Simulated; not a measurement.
# Pb2TeO6, PBE: a self-consistent calculation at fixed positions

Program: an electronic-structure code (development build), plane waves with its own PAW datasets. The cell is a crystal's, with a point defect. It was generated, and needn't be a real material.

## Input

Lengths are in Å, energies in eV and positions fractional. Keys for the starting density, mixing and convergence are left out.

```yaml
crystal:
  lattice:
    - [-2.82666, 2.843711, 3.995557]
    - [2.860062, -2.852471, 4.025379]
    - [2.821482, 2.847293, -4.001753]
  atoms:
    - { symbol: Pb, position: [0.261603, 0.750426, 0.479053] }
    - { symbol: Pb, position: [0.742768, 0.223116, 0.475533] }
    - { symbol: Te, position: [0.54206, 0.54133, 0.03374] }
    - { symbol: O, position: [0.191609, 0.266023, 0.50681] }
    - { symbol: O, position: [0.252447, 0.718382, 0.975494] }
    - { symbol: O, position: [0.73435, 0.734694, 0.428222] }
    - { symbol: O, position: [0.715989, 0.257297, 0.97672] }
    - { symbol: O, position: [0.239604, 0.228947, 0.952198] }
    - { symbol: O, position: [0.732542, 0.735052, 0.994431] }
kpoints:
  mp_grid: { grid: [4, 4, 5], shift: [0.0, 0.5, 0.0] }
magnetization:
  spin_polarized: false
scf:
  occupations: { method: methfessel_paxton, width: 0.1276 }
  lower_state_search: "off"
hamiltonian:
  pseudopotentials: { kind: paw }
  xc: pbe
total_charge: -1
basis:
  ecutwfc: 420
```

## Result

- Free energy: -34176.5713 eV per cell, -3797.3968 eV per atom (its zero depends on the PAW datasets)
- Energy extrapolated to zero smearing: -34176.5675 eV per cell
- Valence electrons: 81
- k-points at the start of the run: 40
- Spin: not polarised

Electrons near each atom are the smooth valence density's integral over a sphere (radii in Å: Pb 1.40, Te 1.40, O 0.95). The spheres may overlap, only waves up to 11 Å⁻¹ are summed, and the values aren't ionic charges.

| Atom | Electrons |
|---|---|
| Pb 1 | 11.77 |
| Pb 2 | 11.81 |
| Te 3 | 16.83 |
| O 4 | 5.51 |
| O 5 | 5.68 |
| O 6 | 6.09 |
| O 7 | 5.71 |
| O 8 | 5.51 |
| O 9 | 5.89 |

Long-wave Fourier components of the smooth valence density, as its integral over the cell times exp(-iG·r), in electrons:

| h k l | d, Å | Re | Im |
|---|---|---|---|
| 0 1 0 | 4.654 | -12.1 | 3.18 |
| 0 1 -1 | 4.646 | -17.6 | 1.16 |
| 1 0 0 | 4.637 | -12.9 | 3.39 |
| 1 0 -1 | 4.618 | -17.9 | 0.54 |
| 1 -1 0 | 4.024 | 2.56 | 3.59 |
| 0 0 1 | 4.017 | 2.99 | -3.81 |
| 1 1 -1 | 4.010 | 2.19 | -1.93 |
| 0 2 -1 | 2.851 | 13.7 | -4.67 |
| 1 -1 1 | 2.845 | 15.0 | -5.15 |
| 1 1 0 | 2.844 | 13.1 | -5.62 |
| 1 -1 -1 | 2.841 | 14.5 | -2.27 |
| 1 1 -2 | 2.832 | 15.3 | -2.45 |
| 2 0 -1 | 2.830 | 12.4 | -3.62 |
| 1 -2 1 | 2.431 | -3.81 | 0.14 |

This state isn't known to be the ground state.
